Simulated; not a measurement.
# B2Be4P6F2, a composed functional: a self-consistent calculation at fixed positions

Program: an electronic-structure code (development build), plane waves with its own PAW datasets. The cell is a known structure type with other elements put in, then strained and with its atoms displaced. It was generated, and needn't be a real material.

## Input

Lengths are in Å, energies in eV and positions fractional. Keys for the starting density, mixing and convergence are left out.

```yaml
crystal:
  lattice:
    - [5.163291, -0.02358, 0.058909]
    - [-2.602066, 4.347152, 0.014763]
    - [-2.478148, 1.552516, 9.802459]
  atoms:
    - { symbol: B, position: [0.726266, 0.244692, 0.248291] }
    - { symbol: B, position: [0.280809, 0.767359, 0.746829] }
    - { symbol: Be, position: [0.444536, 0.576159, 0.31309] }
    - { symbol: Be, position: [0.028611, 0.932918, 0.190322] }
    - { symbol: Be, position: [0.533776, 0.424533, 0.685171] }
    - { symbol: Be, position: [0.946259, 0.075213, 0.810605] }
    - { symbol: P, position: [0.029722, 0.258543, 0.23425] }
    - { symbol: P, position: [0.746219, 0.559327, 0.256291] }
    - { symbol: P, position: [0.433602, 0.920891, 0.25099] }
    - { symbol: P, position: [0.93358, 0.741647, 0.74378] }
    - { symbol: P, position: [0.265401, 0.440625, 0.76182] }
    - { symbol: P, position: [0.626927, 0.095935, 0.732176] }
    - { symbol: F, position: [0.539541, 0.516496, 0.499433] }
    - { symbol: F, position: [0.005526, 0.0288, 0.001529] }
kpoints:
  mp_grid: { grid: [4, 4, 2], shift: [0.0, 0.0, 0.0] }
magnetization:
  spin_polarized: false
scf:
  occupations: { method: methfessel_paxton, width: 0.1221 }
  lower_state_search: "off"
hamiltonian:
  pseudopotentials: { kind: paw }
  xc: { exchange: r2scan, correlation: pbe }
basis:
  ecutwfc: 500
```

## Result

- Free energy: -6846.1037 eV per cell, -489.0074 eV per atom (its zero depends on the PAW datasets)
- Energy extrapolated to zero smearing: -6846.1042 eV per cell
- Valence electrons: 58
- k-points at the start of the run: 20
- Spin: not polarised

Electrons near each atom are the smooth valence density's integral over a sphere (radii in Å: B 1.15, Be 1.31, P 1.39, F 0.96). The spheres may overlap, only waves up to 11 Å⁻¹ are summed, and the values aren't ionic charges.

| Atom | Electrons |
|---|---|
| B 1 | 4.60 |
| B 2 | 4.05 |
| Be 3 | 3.46 |
| Be 4 | 3.36 |
| Be 5 | 3.39 |
| Be 6 | 3.65 |
| P 7 | 5.36 |
| P 8 | 5.53 |
| P 9 | 5.43 |
| P 10 | 5.07 |
| P 11 | 5.55 |
| P 12 | 5.34 |
| F 13 | 6.73 |
| F 14 | 6.72 |

Long-wave Fourier components of the smooth valence density, as its integral over the cell times exp(-iG·r), in electrons:

| h k l | d, Å | Re | Im |
|---|---|---|---|
| 0 0 1 | 9.814 | -0.20 | -0.13 |
| 0 0 2 | 4.907 | -15.5 | -1.06 |
| 1 -1 -1 | 4.398 | 0.86 | 1.69 |
| 1 0 0 | 4.387 | -0.03 | 3.14 |
| 0 1 0 | 4.276 | -0.53 | -0.81 |
| 1 -1 0 | 4.274 | 9.69 | 1.20 |
| 1 0 -1 | 4.196 | 10.5 | -2.30 |
| 0 1 1 | 4.181 | 10.6 | -2.29 |
| 1 0 1 | 3.838 | 17.4 | -2.13 |
| 1 -1 -2 | 3.795 | 16.9 | -1.46 |
| 0 1 -1 | 3.703 | 15.6 | -2.07 |
| 1 -1 1 | 3.568 | -0.04 | 2.91 |
| 0 1 2 | 3.525 | -0.28 | -1.18 |
| 1 0 -2 | 3.484 | -0.19 | 0.34 |

This state isn't known to be the ground state.
